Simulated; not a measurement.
# In5IrCe, PBE +U: a self-consistent calculation at fixed positions

Program: an electronic-structure code (development build), plane waves with its own PAW datasets. The cell is a known structure type with other elements put in, at an estimated volume. It was generated, and needn't be a real material.

## Input

Lengths are in Å, energies in eV and positions fractional. Keys for the starting density, mixing and convergence are left out.

```yaml
crystal:
  lattice:
    - [4.65794118, 0.0, 0.0]
    - [0.0, 4.65794118, 0.0]
    - [0.0, 0.0, 7.46353586]
  atoms:
    - { symbol: In, position: [0.5, 0.5, 0.0] }
    - { symbol: Ir, position: [0.0, 0.0, 0.5], spin: 1.0 }
    - { symbol: In, position: [0.5, 0.0, 0.29974] }
    - { symbol: In, position: [0.0, 0.5, 0.29974] }
    - { symbol: In, position: [0.5, 0.0, 0.70026] }
    - { symbol: In, position: [0.0, 0.5, 0.70026] }
    - { symbol: Ce, position: [0.0, 0.0, 0.0], spin: -1.0 }
kpoints:
  mp_grid: { grid: [4, 4, 3], shift: [0.0, 0.0, 0.5] }
magnetization:
  spin_polarized: true
scf:
  occupations: { method: fermi_dirac }
hamiltonian:
  pseudopotentials: { kind: paw }
  xc: pbe
  hubbard:
    projectors: all-electron-ortho-atomic
    sites: [{ species: Ce, l: f, u_eff: 7.32 }]
basis:
  ecutwfc: 420
```

## Result

- Free energy: -46501.8616 eV per cell, -6643.1231 eV per atom (its zero depends on the PAW datasets)
- Energy extrapolated to zero smearing: -46501.8068 eV per cell
- Valence electrons: 94
- k-points at the start of the run: 12
- Spin: collinear
- Total spin moment of the cell: about -1.0 μB

Electrons near each atom are the smooth valence density's integral over a sphere (radii in Å: In 1.40, Ir 1.40, Ce 1.40). The spheres may overlap, only waves up to 11 Å⁻¹ are summed, and the values aren't ionic charges. The spin moments are the program's own, from other spheres that don't overlap.

| Atom | Electrons | Spin moment, μB |
|---|---|---|
| In 1 | 11.52 | 0.00 |
| Ir 2 | 16.00 | 0.01 |
| In 3 | 11.55 | 0.00 |
| In 4 | 11.55 | 0.00 |
| In 5 | 11.55 | 0.00 |
| In 6 | 11.55 | 0.00 |
| Ce 7 | 9.42 | -1.00 |

Eigenvalues of the Hubbard occupation matrices (spin up; spin down):

- Ce 7 4f: 0.00 0.00 0.00 0.00 0.00 0.00 0.01; 0.00 0.00 0.00 0.00 0.00 0.00 0.99

Long-wave Fourier components of the smooth valence density, as its integral over the cell times exp(-iG·r), in electrons:

| h k l | d, Å | Re | Im |
|---|---|---|---|
| 0 0 1 | 7.463 | -8.15 | 0.00 |
| 0 1 0 | 4.658 | 11.3 | 0.00 |
| 1 0 0 | 4.658 | 11.3 | 0.00 |
| 0 1 1 | 3.951 | -15.1 | 0.00 |
| 0 1 -1 | 3.951 | -15.1 | 0.00 |
| 1 0 1 | 3.951 | -15.1 | 0.00 |
| 1 0 -1 | 3.951 | -15.1 | 0.00 |
| 0 0 2 | 3.732 | -1.72 | 0.00 |
| 1 1 0 | 3.294 | -8.41 | 0.00 |
| 1 -1 0 | 3.294 | -8.41 | 0.00 |
| 1 1 1 | 3.013 | 11.4 | 0.00 |
| 1 1 -1 | 3.013 | 11.4 | 0.00 |
| 1 -1 1 | 3.013 | 11.4 | 0.00 |
| 1 -1 -1 | 3.013 | 11.4 | 0.00 |

This state isn't known to be the ground state. An open f shell has many self-consistent states, and a run often ends in a higher one.
